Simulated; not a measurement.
# Rb2Cl6Fe2, a composed functional: a self-consistent calculation at fixed positions

Program: an electronic-structure code (development build), plane waves with its own PAW datasets. The cell is a known structure type with other elements put in, then strained and with its atoms displaced. It was generated, and needn't be a real material.

## Input

Lengths are in Å, energies in eV and positions fractional. Keys for the starting density, mixing and convergence are left out.

```yaml
crystal:
  lattice:
    - [3.689358, 6.342895, 0.026665]
    - [-3.612085, 6.298281, 0.041332]
    - [-0.012227, 0.032724, 6.121173]
  atoms:
    - { symbol: Rb, position: [0.327942, 0.342058, 0.756204] }
    - { symbol: Rb, position: [0.660043, 0.6788, 0.255791] }
    - { symbol: Cl, position: [0.158251, 0.155472, 0.250705] }
    - { symbol: Cl, position: [0.855225, 0.31081, 0.741079] }
    - { symbol: Cl, position: [0.689085, 0.157121, 0.251189] }
    - { symbol: Cl, position: [0.841144, 0.844657, 0.751214] }
    - { symbol: Cl, position: [0.161558, 0.686311, 0.251587] }
    - { symbol: Cl, position: [0.312589, 0.849312, 0.758031] }
    - { symbol: Fe, position: [0.996415, 0.002137, 0.006829] }
    - { symbol: Fe, position: [0.000718, 0.003623, 0.502804] }
kpoints:
  mp_grid: { grid: [2, 2, 2], shift: [0, 0, 0] }
magnetization:
  spin_polarized: false
scf:
  occupations: { method: fermi_dirac, width: 0.0232 }
hamiltonian:
  pseudopotentials: { kind: paw }
  xc: { exchange: pbe, correlation: pbe, exx: { coeff: 0.365 } }
basis:
  ecutwfc: 420
```

## Result

The hybrid ran on the mesh above. Its free energy and density were then corrected to a 3×3×3 mesh, by adding the change that a PBE run showed between the two meshes.

- Free energy: -21996.4106 eV per cell, -2199.6411 eV per atom (its zero depends on the PAW datasets)
- Valence electrons: 92
- k-points at the start of the run: 8
- Spin: not polarised

Electrons near each atom are the smooth valence density's integral over a sphere (radii in Å: Rb 1.40, Cl 1.28, Fe 1.40). The spheres may overlap, only waves up to 11 Å⁻¹ are summed, and the values aren't ionic charges.

| Atom | Electrons |
|---|---|
| Rb 1 | 7.42 |
| Rb 2 | 7.42 |
| Cl 3 | 6.24 |
| Cl 4 | 6.25 |
| Cl 5 | 6.24 |
| Cl 6 | 6.23 |
| Cl 7 | 6.24 |
| Cl 8 | 6.24 |
| Fe 9 | 15.13 |
| Fe 10 | 15.14 |

Long-wave Fourier components of the smooth valence density, as its integral over the cell times exp(-iG·r), in electrons:

| h k l | d, Å | Re | Im |
|---|---|---|---|
| 1 0 0 | 6.356 | 30.8 | -0.35 |
| 1 1 0 | 6.320 | 30.2 | -0.53 |
| 0 1 0 | 6.289 | 31.0 | -0.23 |
| 0 0 1 | 6.121 | -0.11 | -0.37 |
| 1 1 1 | 4.421 | -2.54 | 0.22 |
| 1 0 1 | 4.413 | 2.44 | -0.02 |
| 0 1 1 | 4.406 | 3.08 | -0.50 |
| 1 0 -1 | 4.405 | -3.03 | -0.87 |
| 1 1 -1 | 4.373 | 2.38 | 1.56 |
| 0 1 -1 | 4.367 | -2.61 | 1.00 |
| 2 1 0 | 3.669 | 26.4 | -0.50 |
| 1 -1 0 | 3.651 | 26.5 | 2.18 |
| 1 2 0 | 3.630 | 26.3 | -1.74 |
| 2 0 0 | 3.178 | 7.76 | 0.41 |

This state isn't known to be the ground state.
